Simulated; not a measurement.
# H4O4Pb4Br4, BLYP: a self-consistent calculation at fixed positions

Program: an electronic-structure code (development build), plane waves with its own PAW datasets. The cell matches entry 1521754 of the Crystallography Open Database, at 0.989 times its volume per atom.

## Input

Lengths are in Å, energies in eV and positions fractional. Keys for the starting density, mixing and convergence are left out.

```yaml
crystal:
  lattice:
    - [7.363268, 0.0, 0.0]
    - [0.0, 4.072937, 0.0]
    - [0.0, 0.0, 9.983976]
  atoms:
    - { symbol: H, position: [0.2985, 0.25, 0.3863] }
    - { symbol: H, position: [0.2015, 0.75, 0.8863] }
    - { symbol: H, position: [0.7985, 0.25, 0.1137] }
    - { symbol: H, position: [0.7015, 0.75, 0.6137] }
    - { symbol: O, position: [0.379, 0.25, 0.4617] }
    - { symbol: O, position: [0.121, 0.75, 0.9617] }
    - { symbol: O, position: [0.879, 0.25, 0.0383] }
    - { symbol: O, position: [0.621, 0.75, 0.5383] }
    - { symbol: Pb, position: [0.1941, 0.25, 0.0832] }
    - { symbol: Pb, position: [0.3059, 0.75, 0.5832] }
    - { symbol: Pb, position: [0.6941, 0.25, 0.4168] }
    - { symbol: Pb, position: [0.8059, 0.75, 0.9168] }
    - { symbol: Br, position: [0.0536, 0.75, 0.32] }
    - { symbol: Br, position: [0.4464, 0.25, 0.82] }
    - { symbol: Br, position: [0.5536, 0.75, 0.18] }
    - { symbol: Br, position: [0.9464, 0.25, 0.68] }
kpoints:
  mp_grid: { grid: [3, 5, 2], shift: [0.0, 0.5, 0.0] }
magnetization:
  spin_polarized: false
scf:
  occupations: { method: fermi_dirac, width: 0.0223 }
  lower_state_search: "off"
hamiltonian:
  pseudopotentials: { kind: paw }
  xc: blyp
basis:
  ecutwfc: 420
```

## Result

- Free energy: -61265.6250 eV per cell, -3829.1016 eV per atom (its zero depends on the PAW datasets)
- Energy extrapolated to zero smearing: -61265.6250 eV per cell
- Valence electrons: 112
- k-points at the start of the run: 12
- Spin: not polarised

Electrons near each atom are the smooth valence density's integral over a sphere (radii in Å: H 0.66, O 0.95, Pb 1.40, Br 1.40). The spheres may overlap, only waves up to 11 Å⁻¹ are summed, and the values aren't ionic charges.

| Atom | Electrons |
|---|---|
| H 1 | 1.08 |
| H 2 | 1.08 |
| H 3 | 1.08 |
| H 4 | 1.08 |
| O 5 | 5.85 |
| O 6 | 5.85 |
| O 7 | 5.85 |
| O 8 | 5.85 |
| Pb 9 | 11.84 |
| Pb 10 | 11.84 |
| Pb 11 | 11.84 |
| Pb 12 | 11.84 |
| Br 13 | 6.08 |
| Br 14 | 6.08 |
| Br 15 | 6.08 |
| Br 16 | 6.08 |

Long-wave Fourier components of the smooth valence density, as its integral over the cell times exp(-iG·r), in electrons:

| h k l | d, Å | Re | Im |
|---|---|---|---|
| 1 0 1 | 5.926 | 21.1 | 0.00 |
| 1 0 -1 | 5.926 | 21.1 | 0.00 |
| 0 0 2 | 4.992 | 28.0 | 0.00 |
| 1 0 2 | 4.132 | -17.7 | 0.00 |
| 1 0 -2 | 4.132 | 17.7 | 0.00 |
| 0 1 1 | 3.771 | -9.82 | 0.00 |
| 0 1 -1 | 3.771 | 9.82 | 0.00 |
| 2 0 0 | 3.682 | -15.9 | 0.00 |
| 2 0 1 | 3.454 | -13.6 | 0.00 |
| 2 0 -1 | 3.454 | 13.6 | 0.00 |
| 1 1 1 | 3.357 | -14.3 | 0.00 |
| 1 1 -1 | 3.357 | -14.3 | 0.00 |
| 1 -1 1 | 3.357 | 14.3 | 0.00 |
| 1 -1 -1 | 3.357 | 14.3 | 0.00 |

This state isn't known to be the ground state.
